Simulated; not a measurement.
# Fe2Si2La, a composed functional: a self-consistent calculation at fixed positions

Program: an electronic-structure code (development build), plane waves with its own PAW datasets. The cell is a known structure type with other elements put in, at an estimated volume. It was generated, and needn't be a real material.

## Input

Lengths are in Å, energies in eV and positions fractional. Keys for the starting density, mixing and convergence are left out.

```yaml
crystal:
  lattice:
    - [0.0, 4.02204, 0.0]
    - [4.02204, 0.0, 0.0]
    - [2.01102, 2.01102, -5.230708]
  atoms:
    - { symbol: Fe, position: [0.75, 0.25, 0.5] }
    - { symbol: Fe, position: [0.25, 0.75, 0.5] }
    - { symbol: Si, position: [0.381, 0.381, 0.238] }
    - { symbol: Si, position: [0.619, 0.619, 0.762] }
    - { symbol: La, position: [0.0, 0.0, 0.0] }
kpoints:
  mp_grid: { grid: [5, 5, 4], shift: [0.0, 0.0, 0.0] }
magnetization:
  spin_polarized: false
scf:
  occupations: { method: fermi_dirac }
  lower_state_search: "off"
hamiltonian:
  pseudopotentials: { kind: paw }
  xc: { exchange: r2scan, correlation: pbe }
basis:
  ecutwfc: 500
```

## Result

- Free energy: -16513.8838 eV per cell, -3302.7768 eV per atom (its zero depends on the PAW datasets)
- Energy extrapolated to zero smearing: -16513.7769 eV per cell
- Valence electrons: 51
- k-points at the start of the run: 33
- Spin: not polarised

Electrons near each atom are the smooth valence density's integral over a sphere (radii in Å: Fe 1.40, Si 1.40, La 1.40). The spheres may overlap, only waves up to 11 Å⁻¹ are summed, and the values aren't ionic charges.

| Atom | Electrons |
|---|---|
| Fe 1 | 15.77 |
| Fe 2 | 15.77 |
| Si 3 | 3.68 |
| Si 4 | 3.68 |
| La 5 | 8.26 |

Long-wave Fourier components of the smooth valence density, as its integral over the cell times exp(-iG·r), in electrons:

| h k l | d, Å | Re | Im |
|---|---|---|---|
| 0 0 1 | 5.231 | -20.5 | 0.00 |
| 0 1 0 | 3.754 | 2.91 | 0.00 |
| 0 1 1 | 3.754 | 2.91 | 0.00 |
| 1 0 0 | 3.754 | 2.91 | 0.00 |
| 1 0 1 | 3.754 | 2.91 | 0.00 |
| 1 1 1 | 2.844 | -16.8 | 0.00 |
| 1 -1 0 | 2.844 | -16.8 | 0.00 |
| 0 1 2 | 2.635 | 3.97 | 0.00 |
| 0 1 -1 | 2.635 | 3.97 | 0.00 |
| 1 0 2 | 2.635 | 3.97 | 0.00 |
| 1 0 -1 | 2.635 | 3.97 | 0.00 |
| 0 0 2 | 2.615 | 22.5 | 0.00 |
| 1 1 0 | 2.499 | 23.1 | 0.00 |
| 1 1 2 | 2.499 | 23.1 | 0.00 |

This state isn't known to be the ground state.
